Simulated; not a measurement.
# K2Gd2S4, revPBE: a self-consistent calculation at fixed positions

Program: an electronic-structure code (development build), plane waves with its own PAW datasets. The cell is strained, with displaced atoms. It was generated, and needn't be a real material.

## Input

Lengths are in Å, energies in eV and positions fractional. Keys for the starting density, mixing and convergence are left out.

```yaml
crystal:
  lattice:
    - [6.098637, 3.520848, -1.3e-05]
    - [-2.032985, 3.521032, -4.9e-05]
    - [2.032911, 1.173533, 7.28503]
  atoms:
    - { symbol: K, position: [0.948109, 0.010601, 0.983649] }
    - { symbol: K, position: [0.555645, 0.453643, 0.045501] }
    - { symbol: Gd, position: [0.976287, 0.497515, 0.541346] }
    - { symbol: Gd, position: [0.501012, 0.027505, 0.460436] }
    - { symbol: S, position: [0.271185, 0.480576, 0.734818] }
    - { symbol: S, position: [0.768032, 0.034023, 0.74403] }
    - { symbol: S, position: [0.275346, 0.994325, 0.283161] }
    - { symbol: S, position: [0.716356, 0.578713, 0.26938] }
kpoints:
  mp_grid: { grid: [3, 5, 3], shift: [0.5, 0.0, 0.0] }
magnetization:
  spin_polarized: false
scf:
  occupations: { method: fermi_dirac, width: 0.0136 }
  lower_state_search: "off"
hamiltonian:
  pseudopotentials: { kind: paw }
  xc: revpbe
total_charge: -2
basis:
  ecutwfc: 420
```

## Result

- Free energy: -25359.6084 eV per cell, -3169.9511 eV per atom (its zero depends on the PAW datasets)
- Energy extrapolated to zero smearing: -25359.6078 eV per cell
- Valence electrons: 80
- k-points at the start of the run: 23
- Spin: not polarised

Electrons near each atom are the smooth valence density's integral over a sphere (radii in Å: K 1.40, Gd 1.40, S 1.32). The spheres may overlap, only waves up to 11 Å⁻¹ are summed, and the values aren't ionic charges.

| Atom | Electrons |
|---|---|
| K 1 | 8.04 |
| K 2 | 8.14 |
| Gd 3 | 15.99 |
| Gd 4 | 16.17 |
| S 5 | 5.38 |
| S 6 | 5.56 |
| S 7 | 5.53 |
| S 8 | 5.62 |

Long-wave Fourier components of the smooth valence density, as its integral over the cell times exp(-iG·r), in electrons:

| h k l | d, Å | Re | Im |
|---|---|---|---|
| 0 0 1 | 7.285 | -18.2 | -1.08 |
| 1 0 0 | 6.703 | -2.21 | 7.46 |
| 1 0 1 | 5.919 | 0.80 | 15.4 |
| 1 0 -1 | 4.317 | 0.78 | -7.83 |
| 0 1 0 | 4.066 | 0.50 | -3.99 |
| 1 0 2 | 3.714 | 3.70 | -3.27 |
| 0 0 2 | 3.643 | 18.1 | -0.81 |
| 0 1 -1 | 3.550 | -1.71 | 4.32 |
| 0 1 1 | 3.550 | 2.49 | -4.22 |
| 1 -1 0 | 3.476 | -11.5 | -4.02 |
| 1 1 0 | 3.476 | -12.4 | 1.28 |
| 2 0 1 | 3.476 | -16.6 | -4.61 |
| 1 -1 1 | 3.352 | 18.2 | 0.93 |
| 2 0 0 | 3.351 | 19.0 | 4.35 |

This state isn't known to be the ground state.
